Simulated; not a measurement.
# RhF6O2, PBE: a self-consistent calculation at fixed positions

Program: an electronic-structure code (development build), plane waves with its own PAW datasets. The cell matches entry 4343836 of the Crystallography Open Database, at 1.049 times its volume per atom.

## Input

Lengths are in Å, energies in eV and positions fractional. Keys for the starting density, mixing and convergence are left out.

```yaml
crystal:
  lattice:
    - [4.990155, 0.0, 0.0]
    - [1.065297, 4.929706, 0.0]
    - [0.030316, 1.006595, 4.94846]
  atoms:
    - { symbol: Rh, position: [0.0, 0.0, 0.0] }
    - { symbol: F, position: [0.08929, 0.23128, 0.68493] }
    - { symbol: F, position: [0.91071, 0.76872, 0.31507] }
    - { symbol: O, position: [0.5379, 0.57518, 0.55197] }
    - { symbol: O, position: [0.4621, 0.42482, 0.44803] }
    - { symbol: F, position: [0.22848, 0.6859, 0.90448] }
    - { symbol: F, position: [0.77152, 0.3141, 0.09552] }
    - { symbol: F, position: [0.29551, 0.05159, 0.19543] }
    - { symbol: F, position: [0.70449, 0.94841, 0.80457] }
kpoints:
  mp_grid: { grid: [4, 4, 4], shift: [0.5, 0.0, 0.0] }
magnetization:
  spin_polarized: false
scf:
  occupations: { method: fermi_dirac }
  lower_state_search: "off"
hamiltonian:
  pseudopotentials: { kind: paw }
  xc: pbe
basis:
  ecutwfc: 420
```

## Result

- Free energy: -12375.0480 eV per cell, -1375.0053 eV per atom (its zero depends on the PAW datasets)
- Energy extrapolated to zero smearing: -12374.8225 eV per cell
- Valence electrons: 71
- k-points at the start of the run: 32
- Spin: not polarised

Electrons near each atom are the smooth valence density's integral over a sphere (radii in Å: Rh 1.40, F 0.96, O 0.95). The spheres may overlap, only waves up to 11 Å⁻¹ are summed, and the values aren't ionic charges.

| Atom | Electrons |
|---|---|
| Rh 1 | 17.21 |
| F 2 | 6.63 |
| F 3 | 6.63 |
| O 4 | 6.04 |
| O 5 | 6.04 |
| F 6 | 6.63 |
| F 7 | 6.63 |
| F 8 | 6.64 |
| F 9 | 6.64 |

Long-wave Fourier components of the smooth valence density, as its integral over the cell times exp(-iG·r), in electrons:

| h k l | d, Å | Re | Im |
|---|---|---|---|
| 0 0 1 | 4.949 | 13.8 | 0.00 |
| 1 0 0 | 4.874 | 12.7 | 0.00 |
| 0 1 0 | 4.831 | 13.1 | 0.00 |
| 1 1 0 | 3.871 | 17.5 | 0.00 |
| 0 1 1 | 3.863 | 19.1 | 0.00 |
| 1 0 -1 | 3.538 | 15.1 | 0.00 |
| 1 0 1 | 3.410 | 16.7 | 0.00 |
| 1 1 1 | 3.262 | 11.8 | 0.00 |
| 0 1 -1 | 3.156 | 17.5 | 0.00 |
| 1 -1 0 | 3.114 | 15.5 | 0.00 |
| 1 1 -1 | 2.872 | 12.2 | 0.00 |
| 1 -1 -1 | 2.837 | 11.2 | 0.00 |
| 0 0 2 | 2.474 | 3.81 | 0.00 |
| 1 -1 1 | 2.471 | -25.5 | 0.00 |

This state isn't known to be the ground state.
